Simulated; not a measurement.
# Co4I4Ag4S4, PBE: a self-consistent calculation at fixed positions

Program: an electronic-structure code (development build), plane waves with its own PAW datasets. The cell is a known structure type with other elements put in, then strained and with its atoms displaced. It was generated, and needn't be a real material.

## Input

Lengths are in Å, energies in eV and positions fractional. Keys for the starting density, mixing and convergence are left out.

```yaml
crystal:
  lattice:
    - [9.621427, -0.079015, -0.073687]
    - [-0.038173, 4.691945, -0.087531]
    - [-0.071991, -0.177015, 9.086728]
  atoms:
    - { symbol: Co, position: [0.246273, 0.487761, 0.767356] }
    - { symbol: Co, position: [0.753628, 0.521676, 0.230427] }
    - { symbol: I, position: [0.252995, 0.985941, 0.990192] }
    - { symbol: I, position: [0.755801, 0.99881, 0.02356] }
    - { symbol: I, position: [0.247901, 0.993087, 0.46459] }
    - { symbol: I, position: [0.754519, 0.990309, 0.506977] }
    - { symbol: Ag, position: [0.064926, 0.015596, 0.19363] }
    - { symbol: Ag, position: [0.433194, 0.001921, 0.210196] }
    - { symbol: Ag, position: [0.579728, 0.007326, 0.776184] }
    - { symbol: Ag, position: [0.924949, 0.001653, 0.785742] }
    - { symbol: S, position: [0.999511, 0.474384, 0.750303] }
    - { symbol: S, position: [0.505627, 0.519488, 0.768599] }
    - { symbol: S, position: [0.509156, 0.52154, 0.246498] }
    - { symbol: S, position: [0.002258, 0.505194, 0.252644] }
    - { symbol: Co, position: [0.001338, 0.473433, 0.492163] }
    - { symbol: Co, position: [0.511578, 0.503363, 0.490173] }
kpoints:
  mp_grid: { grid: [2, 4, 2], shift: [0.0, 0.5, 0.0] }
magnetization:
  spin_polarized: false
scf:
  occupations: { method: fermi_dirac }
  lower_state_search: "off"
hamiltonian:
  pseudopotentials: { kind: paw }
  xc: pbe
basis:
  ecutwfc: 420
```

## Result

- Free energy: -84521.4830 eV per cell, -5282.5927 eV per atom (its zero depends on the PAW datasets)
- Energy extrapolated to zero smearing: -84520.9941 eV per cell
- Valence electrons: 236
- k-points at the start of the run: 8
- Spin: not polarised

Electrons near each atom are the smooth valence density's integral over a sphere (radii in Å: Co 1.39, I 1.40, Ag 1.40, S 1.32). The spheres may overlap, only waves up to 11 Å⁻¹ are summed, and the values aren't ionic charges.

| Atom | Electrons |
|---|---|
| Co 1 | 16.01 |
| Co 2 | 16.12 |
| I 3 | 15.11 |
| I 4 | 15.06 |
| I 5 | 14.98 |
| I 6 | 14.98 |
| Ag 7 | 18.09 |
| Ag 8 | 18.10 |
| Ag 9 | 18.05 |
| Ag 10 | 18.07 |
| S 11 | 5.36 |
| S 12 | 5.31 |
| S 13 | 5.40 |
| S 14 | 5.41 |
| Co 15 | 16.27 |
| Co 16 | 16.14 |

Long-wave Fourier components of the smooth valence density, as its integral over the cell times exp(-iG·r), in electrons:

| h k l | d, Å | Re | Im |
|---|---|---|---|
| 1 0 0 | 9.620 | 2.08 | 3.85 |
| 0 0 1 | 9.081 | -10.2 | -4.98 |
| 1 0 -1 | 6.657 | -0.08 | -2.81 |
| 1 0 1 | 6.551 | 2.94 | -1.70 |
| 2 0 0 | 4.810 | 2.90 | -1.72 |
| 0 1 0 | 4.689 | 40.8 | -0.66 |
| 0 0 2 | 4.540 | -19.8 | 0.29 |
| 2 0 -1 | 4.279 | -24.1 | 3.94 |
| 1 -1 0 | 4.243 | 3.05 | 5.78 |
| 0 1 -1 | 4.233 | 36.6 | 2.37 |
| 2 0 1 | 4.223 | -19.9 | 1.84 |
| 1 1 0 | 4.187 | -2.12 | -4.08 |
| 1 0 -2 | 4.132 | -3.99 | 0.20 |
| 0 1 1 | 4.103 | 42.2 | 0.54 |

This state isn't known to be the ground state.
